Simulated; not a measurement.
# SnPd2Tb, PBE +U: a self-consistent calculation at fixed positions

Program: an electronic-structure code (development build), plane waves with its own PAW datasets. The cell matches entry 1523488 of the Crystallography Open Database, at 1.016 times its volume per atom.

## Input

Lengths are in Å, energies in eV and positions fractional. Keys for the starting density, mixing and convergence are left out.

```yaml
crystal:
  lattice:
    - [0.0, 3.38592075, 3.38592075]
    - [3.38592075, 0.0, 3.38592075]
    - [3.38592075, 3.38592075, 0.0]
  atoms:
    - { symbol: Sn, position: [0.0, 0.0, 0.0] }
    - { symbol: Pd, position: [0.25, 0.25, 0.25] }
    - { symbol: Pd, position: [0.75, 0.75, 0.75] }
    - { symbol: Tb, position: [0.5, 0.5, 0.5] }
kpoints:
  mp_grid: { grid: [5, 5, 5], shift: [0.0, 0.0, 0.0] }
magnetization:
  spin_polarized: true
scf:
  occupations: { method: fermi_dirac }
hamiltonian:
  pseudopotentials: { kind: paw }
  xc: pbe
  hubbard:
    projectors: all-electron-ortho-atomic
    sites: [{ species: Tb, l: f, u_eff: 7.11 }]
basis:
  ecutwfc: 420
```

## Result

- Free energy: -29916.5755 eV per cell, -7479.1439 eV per atom (its zero depends on the PAW datasets)
- Energy extrapolated to zero smearing: -29916.5392 eV per cell
- Valence electrons: 69
- k-points at the start of the run: 63 (the crystal's symmetry wasn't imposed)
- Spin: collinear
- Total spin moment of the cell: about 6.2 μB

Electrons near each atom are the smooth valence density's integral over a sphere (radii in Å: Sn 1.40, Pd 1.40, Tb 1.40). The spheres may overlap, only waves up to 11 Å⁻¹ are summed, and the values aren't ionic charges. The spin moments are the program's own, from other spheres that don't overlap.

| Atom | Electrons | Spin moment, μB |
|---|---|---|
| Sn 1 | 12.31 | -0.01 |
| Pd 2 | 17.32 | 0.01 |
| Pd 3 | 17.32 | 0.01 |
| Tb 4 | 16.81 | 6.07 |

Eigenvalues of the Hubbard occupation matrices (spin up; spin down):

- Tb 4 4f: 1.00 1.00 1.00 1.00 1.00 1.00 1.00; 0.00 0.00 0.00 0.00 0.00 0.01 1.00

Long-wave Fourier components of the smooth valence density, as its integral over the cell times exp(-iG·r), in electrons:

| h k l | d, Å | Re | Im |
|---|---|---|---|
| 0 0 1 | 3.910 | -3.77 | 0.00 |
| 0 1 0 | 3.910 | -3.78 | 0.00 |
| 1 0 0 | 3.910 | -3.78 | 0.00 |
| 1 1 1 | 3.910 | -3.77 | 0.00 |
| 0 1 1 | 3.386 | -3.99 | 0.00 |
| 1 0 1 | 3.386 | -3.99 | 0.00 |
| 1 1 0 | 3.386 | -3.99 | 0.00 |
| 0 1 -1 | 2.394 | 34.6 | 0.00 |
| 1 0 -1 | 2.394 | 34.6 | 0.00 |
| 1 1 2 | 2.394 | 34.6 | 0.00 |
| 1 2 1 | 2.394 | 34.6 | 0.00 |
| 1 -1 0 | 2.394 | 34.6 | 0.00 |
| 2 1 1 | 2.394 | 34.6 | 0.00 |
| 0 1 2 | 2.042 | -2.43 | 0.00 |

This state isn't known to be the ground state. An open f shell has many self-consistent states, and a run often ends in a higher one.
